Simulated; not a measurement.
# HSnSrGa, RPBE: a self-consistent calculation at fixed positions

Program: an electronic-structure code (development build), plane waves with its own PAW datasets. The cell is a known structure type with other elements put in, then strained and with its atoms displaced. It was generated, and needn't be a real material.

## Input

Lengths are in Å, energies in eV and positions fractional. Keys for the starting density, mixing and convergence are left out.

```yaml
crystal:
  lattice:
    - [2.07143, 3.742928, 0.015701]
    - [-2.178512, 3.804752, -0.01211]
    - [0.032852, 0.002449, 5.085355]
  atoms:
    - { symbol: H, position: [0.686338, 0.657872, 0.948413] }
    - { symbol: Sn, position: [0.333671, 0.310235, 0.450343] }
    - { symbol: Sr, position: [0.925409, 0.067455, 0.021729] }
    - { symbol: Ga, position: [0.590273, 0.735185, 0.534383] }
kpoints:
  mp_grid: { grid: [5, 5, 4], shift: [0.5, 0.0, 0.5] }
magnetization:
  spin_polarized: false
scf:
  occupations: { method: fermi_dirac }
  lower_state_search: "off"
hamiltonian:
  pseudopotentials: { kind: paw }
  xc: rpbe
basis:
  ecutwfc: 420
```

## Result

- Free energy: -13388.4168 eV per cell, -3347.1042 eV per atom (its zero depends on the PAW datasets)
- Energy extrapolated to zero smearing: -13388.4113 eV per cell
- Valence electrons: 38
- k-points at the start of the run: 50
- Spin: not polarised

Electrons near each atom are the smooth valence density's integral over a sphere (radii in Å: H 0.66, Sn 1.40, Sr 1.40, Ga 1.40). The spheres may overlap, only waves up to 11 Å⁻¹ are summed, and the values aren't ionic charges.

| Atom | Electrons |
|---|---|
| H 1 | 0.64 |
| Sn 2 | 12.64 |
| Sr 3 | 8.07 |
| Ga 4 | 12.32 |

Long-wave Fourier components of the smooth valence density, as its integral over the cell times exp(-iG·r), in electrons:

| h k l | d, Å | Re | Im |
|---|---|---|---|
| 0 0 1 | 5.085 | -13.7 | -1.79 |
| 1 1 0 | 3.773 | -5.37 | -1.79 |
| 0 1 0 | 3.748 | 0.24 | -0.67 |
| 1 0 0 | 3.657 | -8.52 | 0.45 |
| 0 1 -1 | 3.033 | 12.3 | -2.93 |
| 1 1 1 | 3.032 | 17.1 | 1.29 |
| 1 1 -1 | 3.028 | 9.16 | 1.44 |
| 0 1 1 | 3.002 | 2.72 | -2.81 |
| 1 0 1 | 2.986 | 12.0 | 3.66 |
| 1 0 -1 | 2.953 | 18.1 | 5.59 |
| 0 0 2 | 2.542 | 17.2 | -0.01 |
| 1 2 0 | 2.192 | 15.5 | -2.14 |
| 2 1 0 | 2.138 | 14.7 | 5.68 |
| 1 -1 0 | 2.124 | 12.1 | 6.82 |

This state isn't known to be the ground state.
